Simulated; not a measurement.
# Ru2As4CdCu2, PBE: a self-consistent calculation at fixed positions

Program: an electronic-structure code (development build), plane waves with its own PAW datasets. The cell is a stack of two films. It was generated, and needn't be a real material.

## Input

Lengths are in Å, energies in eV and positions fractional. Keys for the starting density, mixing and convergence are left out.

```yaml
crystal:
  lattice:
    - [3.184096, -0.085594, 0.04575]
    - [-0.148415, 5.483613, -0.008963]
    - [0.139423, -0.015753, 9.545621]
  atoms:
    - { symbol: Ru, position: [0.542058, 0.627899, 0.152446] }
    - { symbol: Ru, position: [0.045673, 0.124658, 0.459847] }
    - { symbol: As, position: [0.530283, 0.79014, 0.381834] }
    - { symbol: As, position: [0.545011, 0.449499, 0.540951] }
    - { symbol: As, position: [0.033828, 0.290271, 0.232524] }
    - { symbol: As, position: [0.036973, 0.952626, 0.06922] }
    - { symbol: Cd, position: [0.066429, 0.952328, 0.692328] }
    - { symbol: Cu, position: [0.55706, 0.714567, 0.793974] }
    - { symbol: Cu, position: [0.064554, 0.193678, 0.896746] }
kpoints:
  mp_grid: { grid: [6, 4, 2], shift: [0.5, 0.5, 0.0] }
magnetization:
  spin_polarized: false
scf:
  occupations: { method: fermi_dirac }
  lower_state_search: "off"
hamiltonian:
  pseudopotentials: { kind: paw }
  xc: pbe
basis:
  ecutwfc: 420
```

## Result

- Free energy: -52683.2279 eV per cell, -5853.6920 eV per atom (its zero depends on the PAW datasets)
- Energy extrapolated to zero smearing: -52683.1595 eV per cell
- Valence electrons: 150
- k-points at the start of the run: 24
- Spin: not polarised

Electrons near each atom are the smooth valence density's integral over a sphere (radii in Å: Ru 1.40, As 1.40, Cd 1.40, Cu 1.40). The spheres may overlap, only waves up to 11 Å⁻¹ are summed, and the values aren't ionic charges.

| Atom | Electrons |
|---|---|
| Ru 1 | 15.22 |
| Ru 2 | 15.46 |
| As 3 | 14.28 |
| As 4 | 14.10 |
| As 5 | 14.26 |
| As 6 | 14.39 |
| Cd 7 | 19.20 |
| Cu 8 | 18.58 |
| Cu 9 | 18.62 |

Long-wave Fourier components of the smooth valence density, as its integral over the cell times exp(-iG·r), in electrons:

| h k l | d, Å | Re | Im |
|---|---|---|---|
| 0 0 1 | 9.543 | -2.84 | 4.27 |
| 0 1 0 | 5.478 | 19.2 | 5.77 |
| 0 0 2 | 4.771 | -7.66 | 2.12 |
| 0 1 -1 | 4.755 | 10.6 | -11.8 |
| 0 1 1 | 4.746 | -3.23 | 14.1 |
| 0 1 -2 | 3.602 | -4.23 | -25.0 |
| 0 1 2 | 3.594 | 12.0 | -13.9 |
| 0 0 3 | 3.181 | -22.9 | -13.5 |
| 1 0 0 | 3.180 | 12.5 | -6.24 |
| 1 0 1 | 3.043 | 17.3 | -1.41 |
| 1 0 -1 | 2.991 | 12.2 | -5.68 |
| 1 -1 0 | 2.817 | 58.3 | 31.6 |
| 0 1 -3 | 2.753 | -17.6 | 28.5 |
| 0 1 3 | 2.748 | 64.5 | -13.0 |

This state isn't known to be the ground state.
